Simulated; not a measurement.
# Se4I4Sb4, a composed functional: a self-consistent calculation at fixed positions

Program: an electronic-structure code (development build), plane waves with its own PAW datasets. The cell is a known structure type with other elements put in, at an estimated volume. It was generated, and needn't be a real material.

## Input

Lengths are in Å, energies in eV and positions fractional. Keys for the starting density, mixing and convergence are left out.

```yaml
crystal:
  lattice:
    - [8.969109, 0.0, 0.0]
    - [0.0, 4.250662, 0.0]
    - [-0.669451, 0.0, 9.896269]
  atoms:
    - { symbol: Se, position: [0.097, 0.0389, 0.1814] }
    - { symbol: Se, position: [0.403, 0.5389, 0.3186] }
    - { symbol: Se, position: [0.903, 0.9611, 0.8186] }
    - { symbol: Se, position: [0.597, 0.4611, 0.6814] }
    - { symbol: I, position: [0.2758, 0.4894, 0.9181] }
    - { symbol: I, position: [0.2242, 0.9894, 0.5819] }
    - { symbol: I, position: [0.7242, 0.5106, 0.0819] }
    - { symbol: I, position: [0.7758, 0.0106, 0.4181] }
    - { symbol: Sb, position: [0.3579, 0.1378, 0.1392] }
    - { symbol: Sb, position: [0.1421, 0.6378, 0.3608] }
    - { symbol: Sb, position: [0.6421, 0.8622, 0.8608] }
    - { symbol: Sb, position: [0.8579, 0.3622, 0.6392] }
kpoints:
  mp_grid: { grid: [2, 4, 2], shift: [0.0, 0.5, 0.0] }
magnetization:
  spin_polarized: false
scf:
  occupations: { method: fermi_dirac, width: 0.0721 }
  lower_state_search: "off"
hamiltonian:
  pseudopotentials: { kind: paw }
  xc: { exchange: { rpw86: 0.53, b88: 0.47 }, correlation: pbe }
basis:
  ecutwfc: 420
```

## Result

- Free energy: -78257.6485 eV per cell, -6521.4707 eV per atom (its zero depends on the PAW datasets)
- Energy extrapolated to zero smearing: -78257.6485 eV per cell
- Valence electrons: 192
- k-points at the start of the run: 8
- Spin: not polarised

Electrons near each atom are the smooth valence density's integral over a sphere (radii in Å: Se 1.40, I 1.40, Sb 1.40). The spheres may overlap, only waves up to 11 Å⁻¹ are summed, and the values aren't ionic charges.

| Atom | Electrons |
|---|---|
| Se 1 | 15.18 |
| Se 2 | 15.18 |
| Se 3 | 15.18 |
| Se 4 | 15.18 |
| I 5 | 15.11 |
| I 6 | 15.11 |
| I 7 | 15.11 |
| I 8 | 15.11 |
| Sb 9 | 13.18 |
| Sb 10 | 13.18 |
| Sb 11 | 13.18 |
| Sb 12 | 13.18 |

Long-wave Fourier components of the smooth valence density, as the integral over the cell of the density times exp(-iG·r), in electrons:

| h k l | d, Å | Re | Im |
|---|---|---|---|
| 1 0 -1 | 6.872 | 23.0 | 0.00 |
| 1 0 1 | 6.425 | -41.5 | 0.00 |
| 0 0 2 | 4.948 | -15.5 | 0.00 |
| 2 0 0 | 4.474 | -41.1 | 0.00 |
| 0 1 1 | 3.906 | -4.51 | 0.00 |
| 0 1 -1 | 3.906 | -4.51 | 0.00 |
| 1 1 0 | 3.840 | 30.3 | 0.00 |
| 1 -1 0 | 3.840 | 30.3 | 0.00 |
| 1 1 -1 | 3.615 | -26.4 | 0.00 |
| 1 -1 -1 | 3.615 | 26.4 | 0.00 |
| 1 1 1 | 3.545 | -14.8 | 0.00 |
| 1 -1 1 | 3.545 | 14.8 | 0.00 |
| 2 0 -2 | 3.436 | -22.6 | 0.00 |
| 0 1 2 | 3.224 | -33.5 | 0.00 |

This state isn't known to be the ground state.
